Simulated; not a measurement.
# Cs2H2Cl2, r2SCAN: a self-consistent calculation at fixed positions

Program: an electronic-structure code (development build), plane waves with its own PAW datasets. The cell is a known structure type with other elements put in, then strained and with its atoms displaced. It was generated, and needn't be a real material.

## Input

Lengths are in Å, energies in eV and positions fractional. Keys for the starting density, mixing and convergence are left out.

```yaml
crystal:
  lattice:
    - [4.408631, 0.048224, -0.205669]
    - [0.048224, 4.524234, -0.011612]
    - [-0.349186, -0.019715, 7.753036]
  atoms:
    - { symbol: Cs, position: [0.035719, 0.476678, 0.219581] }
    - { symbol: Cs, position: [0.557612, 0.969697, 0.780158] }
    - { symbol: H, position: [0.959181, 0.025479, 0.971495] }
    - { symbol: H, position: [0.50004, 0.457284, 0.002398] }
    - { symbol: Cl, position: [0.966382, 0.474185, 0.655521] }
    - { symbol: Cl, position: [0.490792, 0.996242, 0.352406] }
kpoints:
  mp_grid: { grid: [4, 4, 3], shift: [0.5, 0.0, 0.5] }
magnetization:
  spin_polarized: false
scf:
  occupations: { method: fermi_dirac, width: 0.0542 }
  lower_state_search: "off"
hamiltonian:
  pseudopotentials: { kind: paw }
  xc: r2scan
basis:
  ecutwfc: 500
```

## Result

- Free energy: -13572.3580 eV per cell, -2262.0597 eV per atom (its zero depends on the PAW datasets)
- Energy extrapolated to zero smearing: -13572.3162 eV per cell
- Valence electrons: 34
- k-points at the start of the run: 24
- Spin: not polarised

Electrons near each atom are the smooth valence density's integral over a sphere (radii in Å: Cs 1.40, H 0.66, Cl 1.28). The spheres may overlap, only waves up to 11 Å⁻¹ are summed, and the values aren't ionic charges.

| Atom | Electrons |
|---|---|
| Cs 1 | 6.69 |
| Cs 2 | 6.69 |
| H 3 | 0.51 |
| H 4 | 0.51 |
| Cl 5 | 6.17 |
| Cl 6 | 6.18 |

Long-wave Fourier components of the smooth valence density, as its integral over the cell times exp(-iG·r), in electrons:

| h k l | d, Å | Re | Im |
|---|---|---|---|
| 0 0 1 | 7.728 | -2.81 | 0.33 |
| 0 1 0 | 4.523 | 0.00 | -0.87 |
| 1 0 0 | 4.394 | 0.05 | 1.65 |
| 1 0 -1 | 3.979 | 3.93 | 0.66 |
| 0 1 -1 | 3.910 | 0.46 | -1.14 |
| 0 1 1 | 3.898 | -1.01 | 1.22 |
| 0 0 2 | 3.864 | -9.90 | 0.39 |
| 1 0 1 | 3.678 | -3.18 | -0.55 |
| 1 1 0 | 3.186 | -12.7 | -0.66 |
| 1 -1 0 | 3.119 | -11.9 | 2.60 |
| 1 0 -2 | 3.043 | -0.70 | 8.23 |
| 1 1 -1 | 3.020 | 3.51 | 1.03 |
| 1 -1 -1 | 2.957 | 4.64 | 0.51 |
| 0 1 -2 | 2.943 | 1.20 | -8.99 |

This state isn't known to be the ground state.
